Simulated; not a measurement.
# H6Cs2Mn2, a composed functional: a self-consistent calculation at fixed positions

Program: an electronic-structure code (development build), plane waves with its own PAW datasets. The cell is a known structure type with other elements put in, then strained and with its atoms displaced. It was generated, and needn't be a real material.

## Input

Lengths are in Å, energies in eV and positions fractional. Keys for the starting density, mixing and convergence are left out.

```yaml
crystal:
  lattice:
    - [5.288547, -0.062113, 0.001732]
    - [-0.072338, 6.199701, 0.034514]
    - [-2.508832, 0.072886, 7.507019]
  atoms:
    - { symbol: H, position: [0.88896, 0.257249, 0.644451] }
    - { symbol: H, position: [0.088715, 0.748555, 0.353366] }
    - { symbol: Cs, position: [0.208862, 0.738452, 0.775146] }
    - { symbol: Cs, position: [0.814697, 0.251987, 0.22956] }
    - { symbol: H, position: [0.687508, 0.45449, 0.829226] }
    - { symbol: H, position: [0.301843, 0.971154, 0.180206] }
    - { symbol: H, position: [0.301037, 0.553063, 0.163277] }
    - { symbol: H, position: [0.68826, 0.046308, 0.83014] }
    - { symbol: Mn, position: [0.773554, 0.250734, 0.753644] }
    - { symbol: Mn, position: [0.248949, 0.750312, 0.24377] }
kpoints:
  mp_grid: { grid: [4, 3, 3], shift: [0.0, 0.5, 0.0] }
magnetization:
  spin_polarized: false
scf:
  occupations: { method: fermi_dirac, width: 0.0637 }
  lower_state_search: "off"
hamiltonian:
  pseudopotentials: { kind: paw }
  xc: { exchange: pbe, correlation: pbe }
basis:
  ecutwfc: 420
```

## Result

- Free energy: -19224.4673 eV per cell, -1922.4467 eV per atom (its zero depends on the PAW datasets)
- Energy extrapolated to zero smearing: -19224.3305 eV per cell
- Valence electrons: 54
- k-points at the start of the run: 19
- Spin: not polarised

Electrons near each atom are the smooth valence density's integral over a sphere (radii in Å: H 0.66, Cs 1.40, Mn 1.40). The spheres may overlap, only waves up to 11 Å⁻¹ are summed, and the values aren't ionic charges.

| Atom | Electrons |
|---|---|
| H 1 | 1.03 |
| H 2 | 0.80 |
| Cs 3 | 6.67 |
| Cs 4 | 6.67 |
| H 5 | 0.71 |
| H 6 | 0.73 |
| H 7 | 0.75 |
| H 8 | 0.72 |
| Mn 9 | 15.03 |
| Mn 10 | 14.93 |

Long-wave Fourier components of the smooth valence density, as its integral over the cell times exp(-iG·r), in electrons:

| h k l | d, Å | Re | Im |
|---|---|---|---|
| 0 0 1 | 7.508 | 3.65 | -0.04 |
| 0 1 0 | 6.198 | -0.62 | -0.09 |
| 1 0 0 | 5.016 | 6.00 | -0.36 |
| 1 0 -1 | 4.958 | 17.9 | -1.30 |
| 0 1 1 | 4.807 | 16.7 | -0.17 |
| 0 1 -1 | 4.753 | -16.9 | 0.89 |
| 1 -1 0 | 3.935 | -34.3 | 2.26 |
| 1 -1 -1 | 3.921 | -1.56 | 0.44 |
| 1 1 0 | 3.864 | 33.6 | -1.99 |
| 1 1 -1 | 3.824 | 2.25 | -0.05 |
| 0 0 2 | 3.754 | -33.8 | -0.15 |
| 1 0 1 | 3.669 | -19.5 | 0.34 |
| 1 0 -2 | 3.601 | -2.96 | 0.33 |
| 0 1 2 | 3.227 | -1.24 | 0.16 |

This state isn't known to be the ground state.
